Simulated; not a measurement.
# C2Na6, a composed functional: a self-consistent calculation at fixed positions

Program: an electronic-structure code (development build), plane waves with its own PAW datasets. The cell is a slab in vacuum. It was generated, and needn't be a real material.

## Input

Lengths are in Å, energies in eV and positions fractional. Keys for the starting density, mixing and convergence are left out.

```yaml
crystal:
  lattice:
    - [4.675456, 0.0, 0.0]
    - [0.026061, 8.254149, 0.0]
    - [0.0, 0.0, 19.77861936]
  atoms:
    - { symbol: C, position: [0.578645, 0.218973, 0.42975699] }
    - { symbol: C, position: [0.094289, 0.776819, 0.48791776] }
    - { symbol: Na, position: [0.610257, 0.240921, 0.55501357] }
    - { symbol: Na, position: [0.633246, 0.737442, 0.57024301] }
    - { symbol: Na, position: [0.545611, 0.575019, 0.43083356] }
    - { symbol: Na, position: [0.051753, 0.086559, 0.49342348] }
    - { symbol: Na, position: [0.674754, 0.91919, 0.43012162] }
    - { symbol: Na, position: [0.090473, 0.416444, 0.49219596] }
kpoints:
  mp_grid: { grid: [4, 2, 1], shift: [0.0, 0.5, 0.0] }
magnetization:
  spin_polarized: false
scf:
  occupations: { method: fermi_dirac }
  lower_state_search: "off"
hamiltonian:
  pseudopotentials: { kind: paw }
  xc: { exchange: rpw86, correlation: lyp }
efield:
  axis: 3
  dipole_correction: true
basis:
  ecutwfc: 420
```

## Result

- Free energy: -9478.5209 eV per cell, -1184.8151 eV per atom (its zero depends on the PAW datasets)
- Energy extrapolated to zero smearing: -9478.3890 eV per cell
- Valence electrons: 62
- k-points at the start of the run: 4
- Spin: not polarised

Electrons near each atom are the smooth valence density's integral over a sphere (radii in Å: C 1.06, Na 1.40). The spheres may overlap, only waves up to 11 Å⁻¹ are summed, and the values aren't ionic charges.

| Atom | Electrons |
|---|---|
| C 1 | 3.17 |
| C 2 | 3.20 |
| Na 3 | 8.37 |
| Na 4 | 8.23 |
| Na 5 | 8.25 |
| Na 6 | 8.37 |
| Na 7 | 8.34 |
| Na 8 | 8.31 |

Long-wave Fourier components of the smooth valence density, as its integral over the cell times exp(-iG·r), in electrons:

| h k l | d, Å | Re | Im |
|---|---|---|---|
| 0 0 1 | 19.779 | -57.9 | -3.59 |
| 0 0 2 | 9.889 | 46.8 | 6.30 |
| 0 1 0 | 8.254 | 1.04 | -0.73 |
| 0 1 1 | 7.617 | -0.22 | 0.93 |
| 0 1 -1 | 7.617 | -1.73 | 1.76 |
| 0 0 3 | 6.593 | -31.5 | -7.54 |
| 0 1 2 | 6.337 | -0.80 | -2.33 |
| 0 1 -2 | 6.337 | 2.45 | -3.73 |
| 0 1 3 | 5.151 | 1.96 | 4.65 |
| 0 1 -3 | 5.151 | -3.21 | 6.16 |
| 0 0 4 | 4.945 | 15.4 | 7.21 |
| 1 0 0 | 4.675 | -8.13 | 12.5 |
| 1 0 1 | 4.550 | 6.00 | -9.88 |
| 1 0 -1 | 4.550 | 6.06 | -11.5 |

This state isn't known to be the ground state.
